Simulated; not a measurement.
# Ni2Eu2, PBE +U: a self-consistent calculation at fixed positions

Program: an electronic-structure code (development build), plane waves with its own PAW datasets. The cell is a known structure type with other elements put in, at an estimated volume. It was generated, and needn't be a real material.

## Input

Lengths are in Å, energies in eV and positions fractional. Keys for the starting density, mixing and convergence are left out.

```yaml
crystal:
  lattice:
    - [2.76342364, 2.76342364, 5.52684727]
    - [-2.76342364, 2.76342364, 0.0]
    - [2.76342364, 2.76342364, 0.0]
  atoms:
    - { symbol: Ni, position: [0.0, 0.0, 0.0] }
    - { symbol: Ni, position: [0.5, 0.5, 0.0] }
    - { symbol: Eu, position: [0.0, 0.5, 0.5] }
    - { symbol: Eu, position: [0.5, 0.0, 0.5] }
kpoints:
  mp_grid: { grid: [3, 5, 6], shift: [0.0, 0.0, 0.0] }
magnetization:
  spin_polarized: true
scf:
  occupations: { method: fermi_dirac }
hamiltonian:
  pseudopotentials: { kind: paw }
  xc: pbe
  hubbard:
    projectors: all-electron-ortho-atomic
    sites:
      - { species: Eu, l: f, u_eff: 6.27 }
      - { species: Ni, l: d, u_eff: 2.94 }
basis:
  ecutwfc: 420
```

## Result

- Free energy: -29207.9460 eV per cell, -7301.9865 eV per atom (its zero depends on the PAW datasets)
- Energy extrapolated to zero smearing: -29207.9256 eV per cell
- Valence electrons: 70
- k-points at the start of the run: 46 (the crystal's symmetry wasn't imposed)
- Spin: collinear
- Total spin moment of the cell: about 14.0 μB

Electrons near each atom are the smooth valence density's integral over a sphere (radii in Å: Ni 1.38, Eu 1.40). The spheres may overlap, only waves up to 11 Å⁻¹ are summed, and the values aren't ionic charges. The spin moments are the program's own, from other spheres that don't overlap.

| Atom | Electrons | Spin moment, μB |
|---|---|---|
| Ni 1 | 17.63 | -0.13 |
| Ni 2 | 17.63 | -0.13 |
| Eu 3 | 15.01 | 6.80 |
| Eu 4 | 15.01 | 6.80 |

Long-wave Fourier components of the smooth valence density, as its integral over the cell times exp(-iG·r), in electrons:

| h k l | d, Å | Re | Im |
|---|---|---|---|
| 0 0 1 | 3.191 | 7.61 | 0.00 |
| 1 1 0 | 3.191 | 7.61 | 0.00 |
| 1 -1 0 | 3.191 | 7.61 | 0.00 |
| 2 0 1 | 3.191 | 7.61 | 0.00 |
| 1 1 1 | 2.763 | 44.5 | 0.00 |
| 1 -1 1 | 2.763 | 44.5 | 0.00 |
| 2 0 0 | 2.763 | 44.5 | 0.00 |
| 0 2 0 | 1.954 | 32.3 | 0.00 |
| 2 0 2 | 1.954 | 32.3 | 0.00 |
| 1 1 -1 | 1.954 | 32.3 | 0.00 |
| 1 -1 -1 | 1.954 | 32.3 | 0.00 |
| 3 1 1 | 1.954 | 32.3 | 0.00 |
| 3 -1 1 | 1.954 | 32.3 | 0.00 |
| 0 2 1 | 1.666 | 9.24 | 0.00 |

This state isn't known to be the ground state.
